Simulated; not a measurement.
# N2H3, r2SCAN50: a self-consistent calculation at fixed positions

Program: an electronic-structure code (development build), plane waves with its own PAW datasets. The system is an isolated atom, molecule or cluster in a periodic box.

## Input

Lengths are in Å, energies in eV and positions fractional. Keys for the starting density, mixing and convergence are left out.

```yaml
crystal:
  lattice:
    - [11.121945, 0.0, 0.0]
    - [0.0, 11.887134, 0.0]
    - [0.0, 0.0, 10.11848]
  atoms:
    - { symbol: "N", position: [0.581788506, 0.460671392, 0.533353898], spin: 1.0 }
    - { symbol: "N", position: [0.500418348, 0.537592803, 0.466646102] }
    - { symbol: H, position: [0.558169168, 0.382876795, 0.519401882] }
    - { symbol: H, position: [0.522627996, 0.617123205, 0.493248963] }
    - { symbol: H, position: [0.418211494, 0.51310965, 0.495103516] }
kpoints:
  mp_grid: { grid: [1, 1, 1], shift: [0, 0, 0] }
magnetization:
  spin_polarized: true
scf:
  occupations: { method: fermi_dirac, width: 0.0191 }
hamiltonian:
  pseudopotentials: { kind: paw }
  xc: r2scan50
basis:
  ecutwfc: 500
```

## Result

- Free energy: -814.7205 eV per cell, -162.9441 eV per atom (its zero depends on the PAW datasets)
- Valence electrons: 13
- k-points at the start of the run: 1
- Spin: collinear
- Total spin moment of the cell: about 1.0 μB

Electrons near each atom are the smooth valence density's integral over a sphere (radii in Å: N 1.02, H 0.66). The spheres may overlap, only waves up to 11 Å⁻¹ are summed, and the values aren't ionic charges. The spin moments are the program's own, from other spheres that don't overlap.

| Atom | Electrons | Spin moment, μB |
|---|---|---|
| N 1 | 5.10 | 0.21 |
| N 2 | 5.47 | 0.04 |
| H 3 | 1.07 | -0.01 |
| H 4 | 0.97 | 0.00 |
| H 5 | 1.00 | 0.01 |

Long-wave Fourier components of the smooth valence density, as its integral over the cell times exp(-iG·r), in electrons:

| h k l | d, Å | Re | Im |
|---|---|---|---|
| 0 1 0 | 11.887 | -12.0 | 0.03 |
| 1 0 0 | 11.122 | -11.7 | 2.58 |
| 0 0 1 | 10.118 | -12.2 | 0.02 |
| 1 1 0 | 8.121 | 11.5 | -2.56 |
| 1 -1 0 | 8.121 | 10.0 | -2.14 |
| 0 1 1 | 7.705 | 11.8 | -0.02 |
| 0 1 -1 | 7.705 | 10.6 | -0.02 |
| 1 0 1 | 7.484 | 10.4 | -2.27 |
| 1 0 -1 | 7.484 | 11.6 | -2.55 |
| 1 1 1 | 6.334 | -10.8 | 2.39 |
| 1 1 -1 | 6.334 | -10.8 | 2.38 |
| 1 -1 1 | 6.334 | -8.31 | 1.70 |
| 1 -1 -1 | 6.334 | -10.5 | 2.29 |
| 0 2 0 | 5.944 | 9.29 | -0.07 |

This state isn't known to be the ground state.
